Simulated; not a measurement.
# Cs3Cr2Ga8, a composed functional: a self-consistent calculation at fixed positions

Program: an electronic-structure code (development build), plane waves with its own PAW datasets. The cell is a slab in vacuum. It was generated, and needn't be a real material.

## Input

Lengths are in Å, energies in eV and positions fractional. Keys for the starting density, mixing and convergence are left out.

```yaml
crystal:
  lattice:
    - [9.173747, 0.0, 0.0]
    - [2.453765, -6.243981, 0.0]
    - [0.0, 0.0, 14.409356]
  atoms:
    - { symbol: Cs, position: [0.972743, 0.965078, 0.054086] }
    - { symbol: Cs, position: [0.573396, 0.656044, 0.112204] }
    - { symbol: Cs, position: [0.248831, 0.83083, 0.34373] }
    - { symbol: Cr, position: [0.147239, 0.366555, 0.204663] }
    - { symbol: Cr, position: [0.659478, 0.115809, 0.278895] }
    - { symbol: Ga, position: [0.898968, 0.491929, 0.172844] }
    - { symbol: Ga, position: [0.914234, 0.009796, 0.313641] }
    - { symbol: Ga, position: [0.550202, 0.939326, 0.340611] }
    - { symbol: Ga, position: [0.561321, 0.43601, 0.329168] }
    - { symbol: Ga, position: [0.648341, 0.129821, 0.131173] }
    - { symbol: Ga, position: [0.265605, 0.591012, 0.148505] }
    - { symbol: Ga, position: [0.170622, 0.347747, 0.343939] }
    - { symbol: Ga, position: [0.254484, 0.060867, 0.142998] }
kpoints:
  mp_grid: { grid: [2, 3, 1], shift: [0.0, 0.5, 0.0] }
magnetization:
  spin_polarized: false
scf:
  occupations: { method: fermi_dirac }
  lower_state_search: "off"
hamiltonian:
  pseudopotentials: { kind: paw }
  xc: { exchange: { rpw86: 0.53, b88: 0.47 }, correlation: lda }
basis:
  ecutwfc: 420
```

## Result

- Free energy: -54851.9465 eV per cell, -4219.3805 eV per atom (its zero depends on the PAW datasets)
- Energy extrapolated to zero smearing: -54851.7560 eV per cell
- Valence electrons: 159
- k-points at the start of the run: 4
- Spin: not polarised

Electrons near each atom are the smooth valence density's integral over a sphere (radii in Å: Cs 1.40, Cr 1.40, Ga 1.40). The spheres may overlap, only waves up to 11 Å⁻¹ are summed, and the values aren't ionic charges.

| Atom | Electrons |
|---|---|
| Cs 1 | 6.75 |
| Cs 2 | 6.77 |
| Cs 3 | 6.79 |
| Cr 4 | 14.18 |
| Cr 5 | 14.27 |
| Ga 6 | 12.01 |
| Ga 7 | 11.92 |
| Ga 8 | 12.21 |
| Ga 9 | 12.03 |
| Ga 10 | 12.13 |
| Ga 11 | 11.99 |
| Ga 12 | 12.19 |
| Ga 13 | 12.15 |

Long-wave Fourier components of the smooth valence density, as its integral over the cell times exp(-iG·r), in electrons:

| h k l | d, Å | Re | Im |
|---|---|---|---|
| 0 0 1 | 14.409 | 16.2 | -127 |
| 1 0 0 | 8.538 | -4.13 | -5.71 |
| 1 0 1 | 7.345 | 3.94 | 1.19 |
| 1 0 -1 | 7.345 | 12.5 | -7.11 |
| 0 0 2 | 7.205 | -57.7 | -12.0 |
| 1 1 0 | 6.244 | -3.55 | 15.3 |
| 0 1 0 | 6.244 | 9.45 | -23.1 |
| 1 1 1 | 5.730 | 14.6 | 4.71 |
| 1 1 -1 | 5.730 | -12.8 | -8.84 |
| 0 1 1 | 5.729 | -25.6 | -3.02 |
| 0 1 -1 | 5.729 | 19.3 | 5.98 |
| 1 0 2 | 5.506 | -8.15 | -11.3 |
| 1 0 -2 | 5.506 | 9.84 | 10.4 |
| 0 0 3 | 4.803 | 5.76 | -5.69 |

This state isn't known to be the ground state.
